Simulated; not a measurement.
# Lu2N2C, PBE: a self-consistent calculation at fixed positions

Program: an electronic-structure code (development build), plane waves with its own PAW datasets. The cell is a crystal's, with a point defect. It was generated, and needn't be a real material.

## Input

Lengths are in Å, energies in eV and positions fractional. Keys for the starting density, mixing and convergence are left out.

```yaml
crystal:
  lattice:
    - [-2.535726, 0.020726, 2.543946]
    - [2.489358, 0.084312, 2.497578]
    - [0.063586, 4.922384, 0.105038]
  atoms:
    - { symbol: Lu, position: [0.96427, 0.98712, 0.996584] }
    - { symbol: Lu, position: [0.531196, 0.515583, 0.472485] }
    - { symbol: "N", position: [0.019609, 0.012939, 0.496944] }
    - { symbol: "N", position: [0.489951, 0.480243, 0.010973] }
    - { symbol: C, position: [0.996149, 0.492872, 0.719886] }
kpoints:
  mp_grid: { grid: [5, 5, 4], shift: [0.5, 0.5, 0.5] }
magnetization:
  spin_polarized: false
scf:
  occupations: { method: fermi_dirac }
  lower_state_search: "off"
hamiltonian:
  pseudopotentials: { kind: paw }
  xc: pbe
basis:
  ecutwfc: 420
```

## Result

- Free energy: -30482.8179 eV per cell, -6096.5636 eV per atom (its zero depends on the PAW datasets)
- Energy extrapolated to zero smearing: -30482.7667 eV per cell
- Valence electrons: 64
- k-points at the start of the run: 50
- Spin: not polarised

Electrons near each atom are the smooth valence density's integral over a sphere (radii in Å: Lu 1.40, N 1.02, C 1.06). The spheres may overlap, only waves up to 11 Å⁻¹ are summed, and the values aren't ionic charges.

| Atom | Electrons |
|---|---|
| Lu 1 | 23.18 |
| Lu 2 | 23.33 |
| N 3 | 4.68 |
| N 4 | 4.70 |
| C 5 | 3.78 |

Long-wave Fourier components of the smooth valence density, as its integral over the cell times exp(-iG·r), in electrons:

| h k l | d, Å | Re | Im |
|---|---|---|---|
| 0 0 1 | 4.918 | -0.27 | -0.35 |
| 1 0 0 | 3.592 | 2.64 | 7.26 |
| 0 1 0 | 3.523 | -2.88 | 2.43 |
| 0 1 1 | 2.932 | 27.7 | 0.77 |
| 1 0 1 | 2.917 | 26.2 | 6.35 |
| 1 0 -1 | 2.885 | 25.3 | -4.87 |
| 0 1 -1 | 2.801 | 26.4 | -1.58 |
| 1 1 0 | 2.519 | 33.1 | -0.04 |
| 1 -1 0 | 2.512 | 34.3 | 0.41 |
| 0 0 2 | 2.459 | 33.1 | 4.80 |
| 1 1 1 | 2.281 | -0.18 | 5.47 |
| 1 -1 -1 | 2.261 | 0.72 | 7.23 |
| 1 -1 1 | 2.213 | 0.10 | -0.53 |
| 1 1 -1 | 2.204 | 1.03 | 12.7 |

This state isn't known to be the ground state.
